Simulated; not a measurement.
# Ga4CaBaO8, PBE: a self-consistent calculation at fixed positions

Program: an electronic-structure code (development build), plane waves with its own PAW datasets. The cell is a slab in vacuum. It was generated, and needn't be a real material.

## Input

Lengths are in Å, energies in eV and positions fractional. Keys for the starting density, mixing and convergence are left out.

```yaml
crystal:
  lattice:
    - [6.828209, 0.0, 0.0]
    - [1.910428, 4.759545, 0.0]
    - [0.0, 0.0, 22.61021023]
  atoms:
    - { symbol: Ga, position: [0.405278, 0.092901, 0.4634371] }
    - { symbol: Ga, position: [0.502225, 0.57447, 0.39274769] }
    - { symbol: Ga, position: [0.741129, 0.860293, 0.58772676] }
    - { symbol: Ga, position: [0.020321, 0.204164, 0.56573991] }
    - { symbol: Ca, position: [0.334584, 0.574319, 0.57450747] }
    - { symbol: Ba, position: [0.960499, 0.887333, 0.43235308] }
    - { symbol: O, position: [0.414043, 0.738651, 0.46642307] }
    - { symbol: O, position: [0.531555, 0.221496, 0.39389661] }
    - { symbol: O, position: [0.719577, 0.540489, 0.57991977] }
    - { symbol: O, position: [0.973637, 0.919378, 0.5618465] }
    - { symbol: O, position: [0.178783, 0.229509, 0.62406365] }
    - { symbol: O, position: [0.562483, 0.093892, 0.52124624] }
    - { symbol: O, position: [0.107972, 0.351352, 0.47923203] }
    - { symbol: O, position: [0.798576, 0.547116, 0.37593635] }
kpoints:
  mp_grid: { grid: [3, 4, 1], shift: [0.0, 0.5, 0.0] }
magnetization:
  spin_polarized: false
scf:
  occupations: { method: fermi_dirac }
  lower_state_search: "off"
hamiltonian:
  pseudopotentials: { kind: paw }
  xc: pbe
efield:
  axis: 3
  dipole_correction: true
  amplitude: 0.131
basis:
  ecutwfc: 420
```

## Result

- Free energy: -27439.1860 eV per cell, -1959.9419 eV per atom (its zero depends on the PAW datasets)
- Energy extrapolated to zero smearing: -27439.1485 eV per cell
- Valence electrons: 120
- k-points at the start of the run: 6
- Spin: not polarised

Electrons near each atom are the smooth valence density's integral over a sphere (radii in Å: Ga 1.40, Ca 1.40, Ba 1.40, O 0.95). The spheres may overlap, only waves up to 11 Å⁻¹ are summed, and the values aren't ionic charges.

| Atom | Electrons |
|---|---|
| Ga 1 | 13.41 |
| Ga 2 | 12.81 |
| Ga 3 | 12.92 |
| Ga 4 | 13.62 |
| Ca 5 | 8.29 |
| Ba 6 | 7.31 |
| O 7 | 5.71 |
| O 8 | 5.66 |
| O 9 | 5.67 |
| O 10 | 5.90 |
| O 11 | 5.60 |
| O 12 | 5.75 |
| O 13 | 5.55 |
| O 14 | 5.46 |

Long-wave Fourier components of the smooth valence density, as the integral over the cell of the density times exp(-iG·r), in electrons:

| h k l | d, Å | Re | Im |
|---|---|---|---|
| 0 0 1 | 22.610 | -105 | 1.51 |
| 0 0 2 | 11.305 | 65.4 | -4.27 |
| 0 0 3 | 7.537 | -18.4 | 8.14 |
| 1 0 0 | 6.337 | -9.83 | 2.17 |
| 1 0 1 | 6.102 | 9.59 | 14.0 |
| 1 0 -1 | 6.102 | 7.13 | -14.5 |
| 0 0 4 | 5.653 | -19.2 | -11.2 |
| 1 0 2 | 5.528 | -3.80 | -27.7 |
| 1 0 -2 | 5.528 | -5.56 | 18.6 |
| 1 0 3 | 4.850 | -6.30 | 34.3 |
| 1 0 -3 | 4.850 | 7.61 | -13.7 |
| 0 1 0 | 4.760 | 3.94 | -3.42 |
| 1 1 0 | 4.749 | -7.74 | -6.01 |
| 0 1 1 | 4.657 | -3.62 | 11.3 |

This state isn't known to be the ground state.
